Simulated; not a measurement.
# Ga4S4, PBE: a self-consistent calculation at fixed positions

Program: an electronic-structure code (development build), plane waves with its own PAW datasets. The cell is strained, with displaced atoms. It was generated, and needn't be a real material.

## Input

Lengths are in Å, energies in eV and positions fractional. Keys for the starting density, mixing and convergence are left out.

```yaml
crystal:
  lattice:
    - [1.744862, 3.098755, -0.077504]
    - [-1.836803, 3.151838, -0.036014]
    - [-0.179386, -0.283367, 15.791843]
  atoms:
    - { symbol: Ga, position: [0.360266, 0.301732, 0.186144] }
    - { symbol: Ga, position: [0.660276, 0.645285, 0.674741] }
    - { symbol: Ga, position: [0.350267, 0.348591, 0.32451] }
    - { symbol: Ga, position: [0.714546, 0.600338, 0.821731] }
    - { symbol: S, position: [0.260253, 0.339088, 0.586994] }
    - { symbol: S, position: [0.633082, 0.666599, 0.090063] }
    - { symbol: S, position: [0.373216, 0.303132, 0.896372] }
    - { symbol: S, position: [0.67899, 0.676292, 0.392889] }
kpoints:
  mp_grid: { grid: [6, 6, 2], shift: [0.5, 0.5, 0.5] }
magnetization:
  spin_polarized: false
scf:
  occupations: { method: fermi_dirac }
  lower_state_search: "off"
hamiltonian:
  pseudopotentials: { kind: paw }
  xc: pbe
basis:
  ecutwfc: 420
```

## Result

- Free energy: -18743.9043 eV per cell, -2342.9880 eV per atom (its zero depends on the PAW datasets)
- Energy extrapolated to zero smearing: -18743.9039 eV per cell
- Valence electrons: 76
- k-points at the start of the run: 36
- Spin: not polarised

Electrons near each atom are the smooth valence density's integral over a sphere (radii in Å: Ga 1.40, S 1.32). The spheres may overlap, only waves up to 11 Å⁻¹ are summed, and the values aren't ionic charges.

| Atom | Electrons |
|---|---|
| Ga 1 | 12.04 |
| Ga 2 | 12.04 |
| Ga 3 | 12.40 |
| Ga 4 | 12.21 |
| S 5 | 5.24 |
| S 6 | 5.15 |
| S 7 | 5.32 |
| S 8 | 5.37 |

Long-wave Fourier components of the smooth valence density, as its integral over the cell times exp(-iG·r), in electrons:

| h k l | d, Å | Re | Im |
|---|---|---|---|
| 0 0 1 | 15.781 | -0.99 | -0.48 |
| 0 0 2 | 7.890 | -22.8 | 1.37 |
| 0 0 3 | 5.260 | 0.71 | 1.89 |
| 0 0 4 | 3.945 | -20.0 | -2.28 |
| 0 0 5 | 3.156 | 2.24 | -1.54 |
| 0 1 0 | 3.147 | -26.8 | -3.62 |
| 1 1 0 | 3.123 | -20.9 | -1.27 |
| 0 1 1 | 3.088 | -19.5 | -5.01 |
| 1 1 -1 | 3.085 | -24.4 | -1.05 |
| 0 1 -1 | 3.085 | 21.4 | 3.04 |
| 1 0 0 | 3.066 | -23.4 | 1.99 |
| 1 1 1 | 3.042 | 25.9 | 0.07 |
| 1 0 -1 | 3.032 | 22.3 | -3.01 |
| 1 0 1 | 2.989 | -23.0 | 5.84 |

This state isn't known to be the ground state.
